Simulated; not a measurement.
# Cs2La2Cd2Te6, r2SCAN: a self-consistent calculation at fixed positions

Program: an electronic-structure code (development build), plane waves with its own PAW datasets. The cell is a slab in vacuum. It was generated, and needn't be a real material.

## Input

Lengths are in Å, energies in eV and positions fractional. Keys for the starting density, mixing and convergence are left out.

```yaml
crystal:
  lattice:
    - [4.628468, 0.0, 0.0]
    - [-0.020837, -12.202248, 0.0]
    - [0.0, 0.0, 23.91001101]
  atoms:
    - { symbol: Cs, position: [0.129793, 0.717357, 0.45158459] }
    - { symbol: Cs, position: [0.666022, 0.257874, 0.42539798] }
    - { symbol: La, position: [0.615336, 0.511264, 0.59162156] }
    - { symbol: La, position: [0.68842, 0.026279, 0.61688895] }
    - { symbol: Cd, position: [0.10969, 0.777362, 0.63822934] }
    - { symbol: Cd, position: [0.178178, 0.248755, 0.56298448] }
    - { symbol: Te, position: [0.646441, 0.742739, 0.56740644] }
    - { symbol: Te, position: [0.682428, 0.252051, 0.64450037] }
    - { symbol: Te, position: [0.67067, 0.534827, 0.35985621] }
    - { symbol: Te, position: [0.100132, 0.030863, 0.52220372] }
    - { symbol: Te, position: [0.147393, 0.460365, 0.51326627] }
    - { symbol: Te, position: [0.591158, 0.960766, 0.35549963] }
kpoints:
  mp_grid: { grid: [4, 2, 1], shift: [0.0, 0.0, 0.0] }
magnetization:
  spin_polarized: false
scf:
  occupations: { method: fermi_dirac, width: 0.0237 }
  lower_state_search: "off"
hamiltonian:
  pseudopotentials: { kind: paw }
  xc: r2scan
efield:
  axis: 3
  dipole_correction: true
  amplitude: -0.045
basis:
  ecutwfc: 500
```

## Result

- Free energy: -82412.2001 eV per cell, -6867.6833 eV per atom (its zero depends on the PAW datasets)
- Energy extrapolated to zero smearing: -82412.1798 eV per cell
- Valence electrons: 176
- k-points at the start of the run: 6
- Spin: not polarised

Electrons near each atom are the smooth valence density's integral over a sphere (radii in Å: Cs 1.40, La 1.40, Cd 1.40, Te 1.40). The spheres may overlap, only waves up to 11 Å⁻¹ are summed, and the values aren't ionic charges.

| Atom | Electrons |
|---|---|
| Cs 1 | 6.70 |
| Cs 2 | 6.67 |
| La 3 | 8.23 |
| La 4 | 8.19 |
| Cd 5 | 18.68 |
| Cd 6 | 18.67 |
| Te 7 | 14.26 |
| Te 8 | 14.23 |
| Te 9 | 13.93 |
| Te 10 | 14.13 |
| Te 11 | 14.22 |
| Te 12 | 13.88 |

Long-wave Fourier components of the smooth valence density, as its integral over the cell times exp(-iG·r), in electrons:

| h k l | d, Å | Re | Im |
|---|---|---|---|
| 0 0 1 | 23.910 | -140 | 26.9 |
| 0 1 0 | 12.202 | 0.51 | -0.83 |
| 0 0 2 | 11.955 | 56.9 | -44.0 |
| 0 1 1 | 10.869 | 6.10 | 8.10 |
| 0 1 -1 | 10.869 | -2.69 | -1.34 |
| 0 1 2 | 8.540 | -11.7 | -15.4 |
| 0 1 -2 | 8.540 | -0.56 | -2.60 |
| 0 0 3 | 7.970 | 17.9 | 46.7 |
| 0 1 3 | 6.673 | 12.3 | 17.3 |
| 0 1 -3 | 6.673 | 4.35 | 8.96 |
| 0 2 0 | 6.101 | -9.48 | 1.22 |
| 0 0 4 | 5.978 | -44.1 | -38.0 |
| 0 2 1 | 5.912 | 5.45 | -38.4 |
| 0 2 -1 | 5.912 | 8.86 | 39.2 |

This state isn't known to be the ground state.
